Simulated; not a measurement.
# Fe2O4Au2, PBE +U: a self-consistent calculation at fixed positions

Program: an electronic-structure code (development build), plane waves with its own PAW datasets. The cell is a known structure type with other elements put in, then strained and with its atoms displaced. It was generated, and needn't be a real material.

## Input

Lengths are in Å, energies in eV and positions fractional. Keys for the starting density, mixing and convergence are left out.

```yaml
crystal:
  lattice:
    - [1.486818, 2.505287, 0.021617]
    - [-1.526243, 2.528049, 0.03081]
    - [-0.037497, 0.123455, 12.694097]
  atoms:
    - { symbol: Fe, position: [0.003805, 0.932052, 0.005943], spin: 4.0 }
    - { symbol: Fe, position: [0.053966, 0.029659, 0.490243], spin: -4.0 }
    - { symbol: O, position: [0.270311, 0.40001, 0.076831], spin: 0.0 }
    - { symbol: O, position: [0.663952, 0.701465, 0.571315], spin: 0.0 }
    - { symbol: O, position: [0.292431, 0.354052, 0.420102], spin: 0.0 }
    - { symbol: O, position: [0.663542, 0.671385, 0.916469], spin: 0.0 }
    - { symbol: Au, position: [0.381554, 0.292926, 0.239936], spin: 0.0 }
    - { symbol: Au, position: [0.682731, 0.658698, 0.75508], spin: 0.0 }
kpoints:
  mp_grid: { grid: [7, 7, 2], shift: [0.0, 0.5, 0.5] }
magnetization:
  spin_polarized: true
scf:
  occupations: { method: gaussian, width: 0.1331 }
hamiltonian:
  pseudopotentials: { kind: paw }
  xc: pbe
  hubbard:
    projectors: all-electron-ortho-atomic
    sites: [{ species: Fe, l: d, u_eff: 5.32 }]
basis:
  ecutwfc: 420
```

## Result

- Free energy: -37518.3643 eV per cell, -4689.7955 eV per atom (its zero depends on the PAW datasets)
- Energy extrapolated to zero smearing: -37518.3627 eV per cell
- Valence electrons: 94
- k-points at the start of the run: 49
- Spin: collinear
- Total spin moment of the cell: about 0.0 μB

Electrons near each atom are the smooth valence density's integral over a sphere (radii in Å: Fe 1.40, O 0.95, Au 1.40). The spheres may overlap, only waves up to 11 Å⁻¹ are summed, and the values aren't ionic charges. The spin moments are the program's own, from other spheres that don't overlap.

| Atom | Electrons | Spin moment, μB |
|---|---|---|
| Fe 1 | 16.63 | 3.44 |
| Fe 2 | 16.71 | -3.52 |
| O 3 | 5.91 | 0.22 |
| O 4 | 5.71 | -0.25 |
| O 5 | 5.85 | -0.22 |
| O 6 | 5.73 | 0.27 |
| Au 7 | 17.80 | 0.01 |
| Au 8 | 17.79 | 0.02 |

Long-wave Fourier components of the smooth valence density, as its integral over the cell times exp(-iG·r), in electrons:

| h k l | d, Å | Re | Im |
|---|---|---|---|
| 0 0 1 | 12.692 | 1.59 | -1.55 |
| 0 0 2 | 6.346 | 7.76 | 0.25 |
| 0 0 3 | 4.231 | -4.92 | -4.04 |
| 0 0 4 | 3.173 | 39.8 | 1.95 |
| 0 1 0 | 2.603 | 2.36 | 2.89 |
| 1 0 0 | 2.568 | 2.67 | -2.31 |
| 0 1 1 | 2.557 | -26.1 | 3.58 |
| 0 1 -1 | 2.542 | 21.3 | 8.47 |
| 0 0 5 | 2.538 | 4.34 | -4.45 |
| 1 0 1 | 2.519 | -21.9 | 3.73 |
| 1 1 0 | 2.516 | -0.68 | -0.30 |
| 1 0 -1 | 2.514 | 22.9 | 1.66 |
| 1 1 1 | 2.478 | 23.4 | 7.40 |
| 1 1 -1 | 2.459 | -20.9 | 10.9 |

This state isn't known to be the ground state.
